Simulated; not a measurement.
# CoMo2B2, a composed functional: a self-consistent calculation at fixed positions

Program: an electronic-structure code (development build), plane waves with its own PAW datasets. The cell is a known structure type with other elements put in, then strained and with its atoms displaced. It was generated, and needn't be a real material.

## Input

Lengths are in Å, energies in eV and positions fractional. Keys for the starting density, mixing and convergence are left out.

```yaml
crystal:
  lattice:
    - [0.006019, -0.033207, 3.137062]
    - [3.561207, -2.226305, 1.599085]
    - [3.596041, 2.289634, -1.585682]
  atoms:
    - { symbol: Co, position: [0.02012, 0.98247, 0.998633] }
    - { symbol: Mo, position: [0.499461, 0.70505, 0.708442] }
    - { symbol: Mo, position: [0.484525, 0.303402, 0.295374] }
    - { symbol: B, position: [0.788045, 0.704017, 0.30469] }
    - { symbol: B, position: [0.173384, 0.295949, 0.697331] }
kpoints:
  mp_grid: { grid: [5, 3, 3], shift: [0, 0, 0] }
magnetization:
  spin_polarized: false
scf:
  occupations: { method: fermi_dirac, width: 0.0178 }
hamiltonian:
  pseudopotentials: { kind: paw }
  xc:
    exchange: pbe
    correlation: pbe
    exx: { coeff: 0.323, omega: 0.222 }
basis:
  ecutwfc: 420
```

## Result

The hybrid ran on the mesh above. Its free energy and density were then corrected to a 7×5×5 mesh, by adding the change that a PBE run showed between the two meshes.

- Free energy: -15354.2194 eV per cell, -3070.8439 eV per atom (its zero depends on the PAW datasets)
- Valence electrons: 51
- k-points at the start of the run: 23
- Spin: not polarised

Electrons near each atom are the smooth valence density's integral over a sphere (radii in Å: Co 1.39, Mo 1.40, B 1.15). The spheres may overlap, only waves up to 11 Å⁻¹ are summed, and the values aren't ionic charges.

| Atom | Electrons |
|---|---|
| Co 1 | 17.83 |
| Mo 2 | 12.99 |
| Mo 3 | 12.98 |
| B 4 | 3.33 |
| B 5 | 3.28 |

Long-wave Fourier components of the smooth valence density, as its integral over the cell times exp(-iG·r), in electrons:

| h k l | d, Å | Re | Im |
|---|---|---|---|
| 0 0 1 | 3.829 | 7.71 | 0.18 |
| 0 1 0 | 3.768 | 7.15 | 1.70 |
| 0 1 1 | 3.578 | 2.03 | 2.21 |
| 1 1 0 | 2.877 | 13.7 | -0.46 |
| 1 0 -1 | 2.868 | 14.3 | -1.74 |
| 1 1 -1 | 2.596 | -0.63 | -0.69 |
| 1 0 0 | 2.544 | -0.32 | -2.01 |
| 0 1 -1 | 2.241 | 19.7 | 0.92 |
| 0 1 2 | 2.122 | 16.7 | 0.92 |
| 1 0 -2 | 2.108 | 18.0 | -0.81 |
| 1 2 0 | 2.094 | 17.9 | 0.93 |
| 0 2 1 | 2.090 | 16.6 | 1.80 |
| 1 1 1 | 2.087 | 18.3 | 0.06 |
| 1 -1 -1 | 2.060 | 17.1 | -1.71 |

This state isn't known to be the ground state.
